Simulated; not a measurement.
# Ti2S2C, PBE: a self-consistent calculation at fixed positions

Program: an electronic-structure code (development build), plane waves with its own PAW datasets. The cell is a known structure type with other elements put in, then strained and with its atoms displaced. It was generated, and needn't be a real material.

## Input

Lengths are in Å, energies in eV and positions fractional. Keys for the starting density, mixing and convergence are left out.

```yaml
crystal:
  lattice:
    - [3.263128, -0.017827, -0.040916]
    - [-1.647003, 2.854381, -0.00541]
    - [-0.106978, -0.078098, 8.396216]
  atoms:
    - { symbol: Ti, position: [0.337078, 0.697374, 0.141909] }
    - { symbol: Ti, position: [0.682314, 0.337205, 0.864704] }
    - { symbol: S, position: [0.367663, 0.677069, 0.665393] }
    - { symbol: S, position: [0.647247, 0.328152, 0.33159] }
    - { symbol: C, position: [0.980734, 0.986278, 0.001311] }
kpoints:
  mp_grid: { grid: [6, 6, 2], shift: [0.0, 0.5, 0.0] }
magnetization:
  spin_polarized: false
scf:
  occupations: { method: fermi_dirac }
  lower_state_search: "off"
hamiltonian:
  pseudopotentials: { kind: paw }
  xc: pbe
basis:
  ecutwfc: 420
```

## Result

- Free energy: -7059.2471 eV per cell, -1411.8494 eV per atom (its zero depends on the PAW datasets)
- Energy extrapolated to zero smearing: -7059.2203 eV per cell
- Valence electrons: 40
- k-points at the start of the run: 36
- Spin: not polarised

Electrons near each atom are the smooth valence density's integral over a sphere (radii in Å: Ti 1.40, S 1.32, C 1.06). The spheres may overlap, only waves up to 11 Å⁻¹ are summed, and the values aren't ionic charges.

| Atom | Electrons |
|---|---|
| Ti 1 | 11.17 |
| Ti 2 | 11.13 |
| S 3 | 5.23 |
| S 4 | 5.29 |
| C 5 | 3.82 |

Long-wave Fourier components of the smooth valence density, as its integral over the cell times exp(-iG·r), in electrons:

| h k l | d, Å | Re | Im |
|---|---|---|---|
| 0 0 1 | 8.393 | 12.6 | -0.38 |
| 0 0 2 | 4.197 | -3.95 | 0.00 |
| 0 1 0 | 2.845 | -5.75 | 0.89 |
| 1 -1 0 | 2.844 | -7.94 | -0.27 |
| 1 0 0 | 2.816 | -7.18 | 0.82 |
| 0 0 3 | 2.798 | -4.99 | 0.82 |
| 0 1 -1 | 2.710 | -6.38 | 1.24 |
| 1 -1 -1 | 2.704 | -6.85 | -1.00 |
| 1 0 -1 | 2.696 | 5.57 | 0.16 |
| 1 -1 1 | 2.683 | 2.48 | 0.22 |
| 0 1 1 | 2.679 | 5.26 | -0.52 |
| 1 0 1 | 2.645 | -6.63 | 1.15 |
| 0 1 -2 | 2.376 | -9.42 | 0.90 |
| 1 0 -2 | 2.373 | 15.9 | -0.16 |

This state isn't known to be the ground state.
